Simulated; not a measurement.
# P6Zn6Sc2, a composed functional: a self-consistent calculation at fixed positions

Program: an electronic-structure code (development build), plane waves with its own PAW datasets. The cell is a known structure type with other elements put in, at an estimated volume, with no exact symmetry. It was generated, and needn't be a real material.

## Input

Lengths are in Å, energies in eV and positions fractional. Keys for the starting density, mixing and convergence are left out.

```yaml
crystal:
  lattice:
    - [1.97644681, 3.42237059, 0.00729934]
    - [-1.97337953, 3.42059952, 0.00251076]
    - [0.02364718, 0.02797084, 19.52435253]
  atoms:
    - { symbol: P, position: [0.33863, 0.337853, 0.584126] }
    - { symbol: P, position: [0.639721, 0.623437, 0.087222] }
    - { symbol: P, position: [0.349298, 0.29369, 0.914659] }
    - { symbol: P, position: [0.660276, 0.668949, 0.417761] }
    - { symbol: Zn, position: [0.327678, 0.352313, 0.13602] }
    - { symbol: Zn, position: [0.626084, 0.688615, 0.625204] }
    - { symbol: Zn, position: [0.316796, 0.340584, 0.359322] }
    - { symbol: Zn, position: [0.720583, 0.594661, 0.868381] }
    - { symbol: Zn, position: [0.346743, 0.336345, 0.749779] }
    - { symbol: Zn, position: [0.659205, 0.663306, 0.255347] }
    - { symbol: P, position: [0.359081, 0.294491, 0.250035] }
    - { symbol: P, position: [0.638606, 0.695898, 0.750269] }
    - { symbol: Sc, position: [0.909176, 0.00625, 0.988525] }
    - { symbol: Sc, position: [0.00578, 0.964202, 0.499137] }
kpoints:
  mp_grid: { grid: [5, 5, 1], shift: [0.0, 0.5, 0.5] }
magnetization:
  spin_polarized: false
scf:
  occupations: { method: gaussian, width: 0.0478 }
  lower_state_search: "off"
hamiltonian:
  pseudopotentials: { kind: paw }
  xc: { exchange: rpw86, correlation: vwn5 }
basis:
  ecutwfc: 420
```

## Result

- Free energy: -29360.7129 eV per cell, -2097.1938 eV per atom (its zero depends on the PAW datasets)
- Energy extrapolated to zero smearing: -29360.7129 eV per cell
- Valence electrons: 124
- k-points at the start of the run: 13
- Spin: not polarised

Electrons near each atom are the smooth valence density's integral over a sphere (radii in Å: P 1.39, Zn 1.40, Sc 1.40). The spheres may overlap, only waves up to 11 Å⁻¹ are summed, and the values aren't ionic charges.

| Atom | Electrons |
|---|---|
| P 1 | 4.73 |
| P 2 | 4.64 |
| P 3 | 4.80 |
| P 4 | 4.65 |
| Zn 5 | 11.48 |
| Zn 6 | 11.39 |
| Zn 7 | 11.42 |
| Zn 8 | 11.43 |
| Zn 9 | 11.56 |
| Zn 10 | 11.57 |
| P 11 | 5.16 |
| P 12 | 4.93 |
| Sc 13 | 9.49 |
| Sc 14 | 9.43 |

Long-wave Fourier components of the smooth valence density, as its integral over the cell times exp(-iG·r), in electrons:

| h k l | d, Å | Re | Im |
|---|---|---|---|
| 0 0 1 | 19.524 | -0.61 | -0.27 |
| 0 0 2 | 9.762 | -7.68 | 2.04 |
| 0 0 3 | 6.508 | 0.04 | 4.98 |
| 0 0 4 | 4.881 | -2.88 | -1.36 |
| 0 0 5 | 3.905 | -2.21 | 5.62 |
| 1 0 0 | 3.422 | -21.7 | 2.68 |
| 1 1 0 | 3.421 | -17.3 | 3.58 |
| 0 1 0 | 3.420 | -23.0 | -0.81 |
| 1 0 1 | 3.373 | -6.74 | 5.57 |
| 1 1 1 | 3.372 | 7.46 | 4.56 |
| 1 0 -1 | 3.369 | 9.98 | 4.64 |
| 0 1 -1 | 3.369 | 3.20 | -5.86 |
| 1 1 -1 | 3.369 | -6.50 | 1.06 |
| 0 1 1 | 3.368 | -8.59 | -4.32 |

This state isn't known to be the ground state.
